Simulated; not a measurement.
# Be9O8, r2SCAN: a self-consistent calculation at fixed positions

Program: an electronic-structure code (development build), plane waves with its own PAW datasets. The cell is a slab in vacuum. It was generated, and needn't be a real material.

## Input

Lengths are in Å, energies in eV and positions fractional. Keys for the starting density, mixing and convergence are left out.

```yaml
crystal:
  lattice:
    - [8.06017159, 0.0, 0.0]
    - [-4.03008579, 6.98031335, 0.0]
    - [0.0, 0.0, 12.0]
  atoms:
    - { symbol: Be, position: [0.0, 0.0, 0.5], spin: 0.3333 }
    - { symbol: Be, position: [0.0, 0.333333333, 0.5] }
    - { symbol: Be, position: [0.0, 0.666666667, 0.5] }
    - { symbol: Be, position: [0.333333333, 0.0, 0.5] }
    - { symbol: Be, position: [0.333333333, 0.333333333, 0.5] }
    - { symbol: Be, position: [0.333333333, 0.666666667, 0.5] }
    - { symbol: Be, position: [0.666666667, 0.0, 0.5], spin: 0.3333 }
    - { symbol: Be, position: [0.666666667, 0.333333333, 0.5] }
    - { symbol: Be, position: [0.666666667, 0.666666667, 0.5], spin: 0.3333 }
    - { symbol: O, position: [0.111111111, 0.222222222, 0.5] }
    - { symbol: O, position: [0.111111111, 0.555555556, 0.5] }
    - { symbol: O, position: [0.111111111, 0.888888889, 0.5] }
    - { symbol: O, position: [0.444444444, 0.222222222, 0.5] }
    - { symbol: O, position: [0.444444444, 0.555555556, 0.5] }
    - { symbol: O, position: [0.444444444, 0.888888889, 0.5] }
    - { symbol: O, position: [0.777777778, 0.222222222, 0.5] }
    - { symbol: O, position: [0.777777778, 0.555555556, 0.5] }
kpoints:
  mp_grid: { grid: [3, 3, 1], shift: [0.0, 0.0, 0.0] }
magnetization:
  spin_polarized: true
scf:
  occupations: { method: fermi_dirac, width: 0.0561 }
hamiltonian:
  pseudopotentials: { kind: paw }
  xc: r2scan
basis:
  ecutwfc: 500
total_charge: 1
```

## Result

- Free energy: -5407.1289 eV per cell, -318.0664 eV per atom (its zero depends on the PAW datasets)
- Energy extrapolated to zero smearing: -5407.1289 eV per cell
- Valence electrons: 65
- k-points at the start of the run: 3
- Spin: collinear
- Total spin moment of the cell: about 1.0 μB

Electrons near each atom are the smooth valence density's integral over a sphere (radii in Å: Be 1.31, O 0.95). The spheres may overlap, only waves up to 11 Å⁻¹ are summed, and the values aren't ionic charges. The spin moments are the program's own, from other spheres that don't overlap.

| Atom | Electrons | Spin moment, μB |
|---|---|---|
| Be 1 | 3.39 | 0.03 |
| Be 2 | 4.57 | 0.00 |
| Be 3 | 4.57 | 0.00 |
| Be 4 | 4.54 | 0.00 |
| Be 5 | 4.54 | 0.00 |
| Be 6 | 4.57 | 0.00 |
| Be 7 | 3.39 | 0.03 |
| Be 8 | 4.54 | 0.00 |
| Be 9 | 3.39 | 0.03 |
| O 10 | 5.93 | 0.02 |
| O 11 | 5.94 | 0.00 |
| O 12 | 5.93 | 0.02 |
| O 13 | 5.94 | 0.00 |
| O 14 | 5.93 | 0.02 |
| O 15 | 5.93 | 0.02 |
| O 16 | 5.93 | 0.02 |
| O 17 | 5.93 | 0.02 |

Long-wave Fourier components of the smooth valence density, as its integral over the cell times exp(-iG·r), in electrons:

| h k l | d, Å | Re | Im |
|---|---|---|---|
| 0 0 1 | 12.000 | -63.0 | 0.00 |
| 1 0 0 | 6.980 | -1.04 | -5.94 |
| 0 1 0 | 6.980 | -4.62 | -3.87 |
| 1 -1 0 | 6.980 | -4.62 | -3.87 |
| 1 0 1 | 6.034 | 1.02 | 5.81 |
| 1 0 -1 | 6.034 | 1.02 | 5.81 |
| 0 1 1 | 6.034 | 4.52 | 3.79 |
| 0 1 -1 | 6.034 | 4.52 | 3.79 |
| 1 -1 1 | 6.034 | 4.52 | 3.79 |
| 1 -1 -1 | 6.034 | 4.52 | 3.79 |
| 0 0 2 | 6.000 | 57.6 | 0.00 |
| 0 1 2 | 4.550 | -4.24 | -3.55 |
| 0 1 -2 | 4.550 | -4.24 | -3.55 |
| 1 0 2 | 4.550 | -0.96 | -5.45 |

This state isn't known to be the ground state.
